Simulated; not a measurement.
# Ti6N6I6, r2SCAN: a self-consistent calculation at fixed positions

Program: an electronic-structure code (development build), plane waves with its own PAW datasets. The cell is a slab in vacuum. It was generated, and needn't be a real material.

## Input

Lengths are in Å, energies in eV and positions fractional. Keys for the starting density, mixing and convergence are left out.

```yaml
crystal:
  lattice:
    - [8.753178, 0.0, 0.0]
    - [0.010256, -3.657581, 0.0]
    - [0.0, 0.0, 28.73335206]
  atoms:
    - { symbol: Ti, position: [0.092027, 0.478523, 0.32107771] }
    - { symbol: Ti, position: [0.096622, 0.432928, 0.46261164] }
    - { symbol: Ti, position: [0.093278, 0.525045, 0.61250303] }
    - { symbol: Ti, position: [0.922479, 0.048782, 0.38465729] }
    - { symbol: Ti, position: [0.927605, 0.993905, 0.5388525] }
    - { symbol: Ti, position: [0.929497, 0.951796, 0.68450405] }
    - { symbol: "N", position: [0.958228, 0.941192, 0.31382101] }
    - { symbol: "N", position: [0.939275, 0.987338, 0.47026287] }
    - { symbol: "N", position: [0.963114, 0.919364, 0.60263795] }
    - { symbol: "N", position: [0.056566, 0.546115, 0.38044615] }
    - { symbol: "N", position: [0.0769, 0.492313, 0.52310545] }
    - { symbol: "N", position: [0.053985, 0.44751, 0.69386795] }
    - { symbol: I, position: [0.326183, 0.01305, 0.30613205] }
    - { symbol: I, position: [0.334458, 0.991853, 0.46695729] }
    - { symbol: I, position: [0.328623, 0.009936, 0.61671826] }
    - { symbol: I, position: [0.673534, 0.437972, 0.39273095] }
    - { symbol: I, position: [0.658055, 0.514617, 0.53899112] }
    - { symbol: I, position: [0.699399, 0.533162, 0.68341805] }
kpoints:
  mp_grid: { grid: [2, 5, 1], shift: [0.0, 0.0, 0.0] }
magnetization:
  spin_polarized: false
scf:
  occupations: { method: fermi_dirac }
hamiltonian:
  pseudopotentials: { kind: paw }
  xc: r2scan
basis:
  ecutwfc: 500
efield:
  axis: 3
  dipole_correction: true
```

## Result

- Free energy: -62517.1760 eV per cell, -3473.1764 eV per atom (its zero depends on the PAW datasets)
- Energy extrapolated to zero smearing: -62517.1231 eV per cell
- Valence electrons: 204
- k-points at the start of the run: 6
- Spin: not polarised

Electrons near each atom are the smooth valence density's integral over a sphere (radii in Å: Ti 1.40, N 1.02, I 1.40). The spheres may overlap, only waves up to 11 Å⁻¹ are summed, and the values aren't ionic charges.

| Atom | Electrons |
|---|---|
| Ti 1 | 11.45 |
| Ti 2 | 11.35 |
| Ti 3 | 11.00 |
| Ti 4 | 10.88 |
| Ti 5 | 11.18 |
| Ti 6 | 10.80 |
| N 7 | 4.67 |
| N 8 | 4.73 |
| N 9 | 4.96 |
| N 10 | 4.98 |
| N 11 | 4.86 |
| N 12 | 4.61 |
| I 13 | 15.16 |
| I 14 | 15.16 |
| I 15 | 15.14 |
| I 16 | 15.13 |
| I 17 | 15.08 |
| I 18 | 15.18 |

Long-wave Fourier components of the smooth valence density, as the integral over the cell of the density times exp(-iG·r), in electrons:

| h k l | d, Å | Re | Im |
|---|---|---|---|
| 0 0 1 | 28.733 | -143 | 0.52 |
| 0 0 2 | 14.367 | 24.0 | -1.65 |
| 0 0 3 | 9.578 | 42.5 | 1.85 |
| 1 0 0 | 8.753 | 40.6 | -4.37 |
| 1 0 1 | 8.373 | -45.7 | 3.83 |
| 1 0 -1 | 8.373 | -9.55 | 0.86 |
| 1 0 2 | 7.475 | 7.52 | 1.38 |
| 1 0 -2 | 7.475 | -4.34 | -0.35 |
| 0 0 4 | 7.183 | -20.9 | 0.07 |
| 1 0 3 | 6.461 | 33.8 | -3.02 |
| 1 0 -3 | 6.461 | -7.29 | 3.62 |
| 0 0 5 | 5.747 | -25.0 | -2.10 |
| 1 0 4 | 5.553 | -25.3 | -3.60 |
| 1 0 -4 | 5.553 | 10.8 | -3.75 |

This state isn't known to be the ground state.
